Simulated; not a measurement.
# NaFeZr2F11O, PBE: a self-consistent calculation at fixed positions

Program: an electronic-structure code (development build), plane waves with its own PAW datasets. The cell is a crystal's, with a point defect. It was generated, and needn't be a real material.

## Input

Lengths are in Å, energies in eV and positions fractional. Keys for the starting density, mixing and convergence are left out.

```yaml
crystal:
  lattice:
    - [4.67577, 3.464328, -0.005291]
    - [4.677661, -3.466873, 0.001703]
    - [3.53743, 0.006264, -7.195719]
  atoms:
    - { symbol: Na, position: [0.001089, 0.987697, 0.024113] }
    - { symbol: Fe, position: [0.979956, 0.018387, 0.523283] }
    - { symbol: Zr, position: [0.488688, 0.476047, 0.785615] }
    - { symbol: Zr, position: [0.531221, 0.461685, 0.215826] }
    - { symbol: F, position: [0.504034, 0.514436, 0.503834] }
    - { symbol: F, position: [0.3276, 0.685103, 0.0101] }
    - { symbol: F, position: [0.666061, 0.359082, 0.996557] }
    - { symbol: F, position: [0.239222, 0.266956, 0.359462] }
    - { symbol: F, position: [0.692572, 0.765492, 0.648249] }
    - { symbol: F, position: [0.267958, 0.240103, 0.895434] }
    - { symbol: F, position: [0.720207, 0.711559, 0.114915] }
    - { symbol: F, position: [0.254289, 0.787178, 0.661621] }
    - { symbol: F, position: [0.228127, 0.761645, 0.324169] }
    - { symbol: F, position: [0.785236, 0.167911, 0.306713] }
    - { symbol: F, position: [0.823497, 0.242803, 0.670677] }
    - { symbol: O, position: [0.653626, 0.881537, 0.848976] }
kpoints:
  mp_grid: { grid: [4, 4, 3], shift: [0.0, 0.0, 0.0] }
magnetization:
  spin_polarized: false
scf:
  occupations: { method: fermi_dirac }
  lower_state_search: "off"
hamiltonian:
  pseudopotentials: { kind: paw }
  xc: pbe
basis:
  ecutwfc: 420
```

## Result

- Free energy: -23800.4232 eV per cell, -1487.5264 eV per atom (its zero depends on the PAW datasets)
- Energy extrapolated to zero smearing: -23800.2368 eV per cell
- Valence electrons: 132
- k-points at the start of the run: 26
- Spin: not polarised

Electrons near each atom are the smooth valence density's integral over a sphere (radii in Å: Na 1.40, Fe 1.40, Zr 1.40, F 0.96, O 0.95). The spheres may overlap, only waves up to 11 Å⁻¹ are summed, and the values aren't ionic charges.

| Atom | Electrons |
|---|---|
| Na 1 | 8.31 |
| Fe 2 | 15.16 |
| Zr 3 | 10.20 |
| Zr 4 | 10.62 |
| F 5 | 6.71 |
| F 6 | 6.73 |
| F 7 | 6.85 |
| F 8 | 6.70 |
| F 9 | 6.66 |
| F 10 | 6.74 |
| F 11 | 6.77 |
| F 12 | 6.70 |
| F 13 | 6.66 |
| F 14 | 6.72 |
| F 15 | 6.73 |
| O 16 | 5.27 |

Long-wave Fourier components of the smooth valence density, as its integral over the cell times exp(-iG·r), in electrons:

| h k l | d, Å | Re | Im |
|---|---|---|---|
| 0 0 1 | 7.194 | -2.21 | 4.52 |
| 0 1 0 | 5.348 | -0.73 | 1.49 |
| 1 0 0 | 5.341 | -10.7 | 5.81 |
| 1 0 1 | 5.020 | -16.9 | -1.13 |
| 0 1 1 | 5.016 | -14.4 | 6.96 |
| 1 1 1 | 4.619 | -8.68 | -3.74 |
| 1 1 0 | 4.196 | 48.9 | -3.98 |
| 0 1 -1 | 3.812 | -5.43 | -1.47 |
| 1 0 -1 | 3.804 | -8.85 | 5.20 |
| 1 1 2 | 3.638 | 1.84 | -15.9 |
| 0 0 2 | 3.597 | 7.72 | -3.31 |
| 1 0 2 | 3.473 | 35.7 | -8.33 |
| 0 1 2 | 3.468 | 32.2 | 1.02 |
| 1 -1 0 | 3.466 | 33.7 | 9.62 |

This state isn't known to be the ground state.
